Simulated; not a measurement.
# P8Si4Mg4, PBE: a self-consistent calculation at fixed positions

Program: an electronic-structure code (development build), plane waves with its own PAW datasets. The cell is strained, with displaced atoms. It was generated, and needn't be a real material.

## Input

Lengths are in Å, energies in eV and positions fractional. Keys for the starting density, mixing and convergence are left out.

```yaml
crystal:
  lattice:
    - [-2.926229, 2.842951, 5.061582]
    - [5.777255, -0.034565, -0.023056]
    - [2.857098, 8.520674, -5.096163]
  atoms:
    - { symbol: P, position: [0.228877, 0.157629, 0.450237] }
    - { symbol: P, position: [0.713391, 0.110412, 0.956775] }
    - { symbol: P, position: [0.071398, 0.924358, 0.801039] }
    - { symbol: P, position: [0.570658, 0.923081, 0.301894] }
    - { symbol: P, position: [0.425656, 0.620761, 0.668758] }
    - { symbol: P, position: [0.911443, 0.600012, 0.167236] }
    - { symbol: P, position: [0.329322, 0.336951, 0.073322] }
    - { symbol: P, position: [0.818761, 0.348589, 0.559644] }
    - { symbol: Si, position: [0.985985, 0.994949, 0.993643] }
    - { symbol: Si, position: [0.493046, 0.998276, 0.499762] }
    - { symbol: Si, position: [0.129739, 0.255166, 0.621102] }
    - { symbol: Si, position: [0.628535, 0.254606, 0.12962] }
    - { symbol: Mg, position: [0.366932, 0.753762, 0.878459] }
    - { symbol: Mg, position: [0.872559, 0.751264, 0.376533] }
    - { symbol: Mg, position: [0.248709, 0.498888, 0.24954] }
    - { symbol: Mg, position: [0.7485, 0.488341, 0.748158] }
kpoints:
  mp_grid: { grid: [3, 4, 2], shift: [0.5, 0.0, 0.5] }
magnetization:
  spin_polarized: false
scf:
  occupations: { method: fermi_dirac }
  lower_state_search: "off"
hamiltonian:
  pseudopotentials: { kind: paw }
  xc: pbe
basis:
  ecutwfc: 420
```

## Result

- Free energy: -16289.9812 eV per cell, -1018.1238 eV per atom (its zero depends on the PAW datasets)
- Energy extrapolated to zero smearing: -16289.9812 eV per cell
- Valence electrons: 96
- k-points at the start of the run: 12
- Spin: not polarised

Electrons near each atom are the smooth valence density's integral over a sphere (radii in Å: P 1.39, Si 1.40, Mg 1.40). The spheres may overlap, only waves up to 11 Å⁻¹ are summed, and the values aren't ionic charges.

| Atom | Electrons |
|---|---|
| P 1 | 4.78 |
| P 2 | 4.80 |
| P 3 | 4.74 |
| P 4 | 4.76 |
| P 5 | 4.73 |
| P 6 | 4.80 |
| P 7 | 4.72 |
| P 8 | 4.73 |
| Si 9 | 3.56 |
| Si 10 | 3.54 |
| Si 11 | 3.75 |
| Si 12 | 3.95 |
| Mg 13 | 9.06 |
| Mg 14 | 9.02 |
| Mg 15 | 9.18 |
| Mg 16 | 9.08 |

Long-wave Fourier components of the smooth valence density, as its integral over the cell times exp(-iG·r), in electrons:

| h k l | d, Å | Re | Im |
|---|---|---|---|
| 0 0 1 | 9.934 | -0.22 | -0.61 |
| 1 0 0 | 5.784 | -0.61 | 0.25 |
| 1 0 -1 | 5.059 | -0.40 | -0.48 |
| 1 -1 -1 | 5.034 | -11.2 | 10.4 |
| 1 -1 0 | 5.019 | -0.53 | -0.05 |
| 0 1 0 | 4.999 | -10.4 | 8.14 |
| 0 0 2 | 4.967 | -10.3 | 8.91 |
| 0 1 1 | 4.956 | 0.67 | 1.33 |
| 1 0 1 | 4.941 | -9.46 | -8.72 |
| 1 -1 -2 | 4.100 | 0.69 | 0.45 |
| 0 1 -1 | 4.097 | 1.14 | -0.04 |
| 1 -1 1 | 4.075 | -0.33 | 0.08 |
| 0 1 2 | 4.026 | -0.44 | 2.56 |
| 1 0 -2 | 3.820 | -0.58 | -0.35 |

This state isn't known to be the ground state.
